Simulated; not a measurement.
# Sc10Pb6, a composed functional: a self-consistent calculation at fixed positions

Program: an electronic-structure code (development build), plane waves with its own PAW datasets. The cell matches entry 2310215 of the Crystallography Open Database, at 0.994 times its volume per atom.

## Input

Lengths are in Å, energies in eV and positions fractional. Keys for the starting density, mixing and convergence are left out.

```yaml
crystal:
  lattice:
    - [8.45049, 0.0, 0.0]
    - [-4.225245, 7.318342, 0.0]
    - [0.0, 0.0, 6.145992]
  atoms:
    - { symbol: Sc, position: [0.3333, 0.6667, 0.0] }
    - { symbol: Sc, position: [0.6666, 0.3333, 0.5] }
    - { symbol: Sc, position: [0.6667, 0.3333, 0.0] }
    - { symbol: Sc, position: [0.3334, 0.6667, 0.5] }
    - { symbol: Pb, position: [0.606, 0.0, 0.25] }
    - { symbol: Pb, position: [0.606, 0.606, 0.75] }
    - { symbol: Pb, position: [0.0, 0.606, 0.25] }
    - { symbol: Pb, position: [0.394, 0.0, 0.75] }
    - { symbol: Pb, position: [0.394, 0.394, 0.25] }
    - { symbol: Pb, position: [0.0, 0.394, 0.75] }
    - { symbol: Sc, position: [0.24, 0.0, 0.25] }
    - { symbol: Sc, position: [0.24, 0.24, 0.75] }
    - { symbol: Sc, position: [0.0, 0.24, 0.25] }
    - { symbol: Sc, position: [0.76, 0.0, 0.75] }
    - { symbol: Sc, position: [0.76, 0.76, 0.25] }
    - { symbol: Sc, position: [0.0, 0.76, 0.75] }
kpoints:
  mp_grid: { grid: [3, 3, 3], shift: [0.0, 0.0, 0.5] }
magnetization:
  spin_polarized: false
scf:
  occupations: { method: methfessel_paxton, width: 0.0554 }
  lower_state_search: "off"
hamiltonian:
  pseudopotentials: { kind: paw }
  xc: { exchange: rpw86, correlation: lda }
basis:
  ecutwfc: 420
```

## Result

- Free energy: -94307.3839 eV per cell, -5894.2115 eV per atom (its zero depends on the PAW datasets)
- Energy extrapolated to zero smearing: -94307.3851 eV per cell
- Valence electrons: 194
- k-points at the start of the run: 10
- Spin: not polarised

Electrons near each atom are the smooth valence density's integral over a sphere (radii in Å: Sc 1.40, Pb 1.40). The spheres may overlap, only waves up to 11 Å⁻¹ are summed, and the values aren't ionic charges.

| Atom | Electrons |
|---|---|
| Sc 1 | 9.62 |
| Sc 2 | 9.62 |
| Sc 3 | 9.62 |
| Sc 4 | 9.62 |
| Pb 5 | 12.38 |
| Pb 6 | 12.38 |
| Pb 7 | 12.38 |
| Pb 8 | 12.38 |
| Pb 9 | 12.38 |
| Pb 10 | 12.38 |
| Sc 11 | 9.48 |
| Sc 12 | 9.48 |
| Sc 13 | 9.48 |
| Sc 14 | 9.48 |
| Sc 15 | 9.48 |
| Sc 16 | 9.48 |

Long-wave Fourier components of the smooth valence density, as its integral over the cell times exp(-iG·r), in electrons:

| h k l | d, Å | Re | Im |
|---|---|---|---|
| 0 1 0 | 7.318 | -11.7 | 0.00 |
| 1 0 0 | 7.318 | -11.7 | 0.00 |
| 1 -1 0 | 7.318 | -11.7 | 0.00 |
| 1 1 0 | 4.225 | -8.29 | 0.00 |
| 1 -2 0 | 4.225 | -8.29 | 0.00 |
| 2 -1 0 | 4.225 | -8.29 | 0.00 |
| 0 2 0 | 3.659 | -2.53 | 0.00 |
| 2 0 0 | 3.659 | -2.51 | 0.00 |
| 2 -2 0 | 3.659 | -2.51 | 0.00 |
| 1 1 1 | 3.482 | 11.9 | 0.00 |
| 1 1 -1 | 3.482 | -11.9 | 0.00 |
| 1 -2 1 | 3.482 | 11.9 | 0.00 |
| 1 -2 -1 | 3.482 | -11.9 | 0.00 |
| 2 -1 1 | 3.482 | -11.9 | 0.00 |

This state isn't known to be the ground state.
